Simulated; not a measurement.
# Sc2Co4, PBE: a self-consistent calculation at fixed positions

Program: an electronic-structure code (development build), plane waves with its own PAW datasets. The cell matches entry 1524430 of the Crystallography Open Database, at 0.976 times its volume per atom.

## Input

Lengths are in Å, energies in eV and positions fractional. Keys for the starting density, mixing and convergence are left out.

```yaml
crystal:
  lattice:
    - [0.0, 3.417088, 3.417088]
    - [3.417088, 0.0, 3.417088]
    - [3.417088, 3.417088, 0.0]
  atoms:
    - { symbol: Sc, position: [0.0, 0.0, 0.0] }
    - { symbol: Sc, position: [0.25, 0.25, 0.25] }
    - { symbol: Co, position: [0.625, 0.625, 0.625] }
    - { symbol: Co, position: [0.125, 0.625, 0.625] }
    - { symbol: Co, position: [0.625, 0.625, 0.125] }
    - { symbol: Co, position: [0.625, 0.125, 0.625] }
kpoints:
  mp_grid: { grid: [5, 5, 5], shift: [0.0, 0.0, 0.0] }
magnetization:
  spin_polarized: false
scf:
  occupations: { method: fermi_dirac }
  lower_state_search: "off"
hamiltonian:
  pseudopotentials: { kind: paw }
  xc: pbe
basis:
  ecutwfc: 420
```

## Result

- Free energy: -24778.3650 eV per cell, -4129.7275 eV per atom (its zero depends on the PAW datasets)
- Energy extrapolated to zero smearing: -24778.2381 eV per cell
- Valence electrons: 90
- k-points at the start of the run: 10
- Spin: not polarised

Electrons near each atom are the smooth valence density's integral over a sphere (radii in Å: Sc 1.40, Co 1.39). The spheres may overlap, only waves up to 11 Å⁻¹ are summed, and the values aren't ionic charges.

| Atom | Electrons |
|---|---|
| Sc 1 | 9.79 |
| Sc 2 | 9.79 |
| Co 3 | 17.04 |
| Co 4 | 17.04 |
| Co 5 | 17.04 |
| Co 6 | 17.04 |

Long-wave Fourier components of the smooth valence density, as its integral over the cell times exp(-iG·r), in electrons:

| h k l | d, Å | Re | Im |
|---|---|---|---|
| 0 0 1 | 3.946 | -12.3 | 12.3 |
| 0 1 0 | 3.946 | -12.3 | 12.3 |
| 1 0 0 | 3.946 | -12.3 | 12.3 |
| 1 1 1 | 3.946 | -12.3 | -12.3 |
| 0 1 -1 | 2.416 | 10.2 | 0.00 |
| 1 0 -1 | 2.416 | 10.2 | 0.00 |
| 1 1 2 | 2.416 | 10.2 | 0.00 |
| 1 -1 0 | 2.416 | 10.2 | 0.00 |
| 1 2 1 | 2.416 | 10.2 | 0.00 |
| 2 1 1 | 2.416 | 10.2 | 0.00 |
| 1 1 -1 | 2.061 | 18.1 | -18.1 |
| 1 2 0 | 2.061 | 18.1 | 18.1 |
| 2 1 0 | 2.061 | 18.1 | 18.1 |
| 2 2 1 | 2.061 | 18.1 | -18.1 |

This state isn't known to be the ground state.
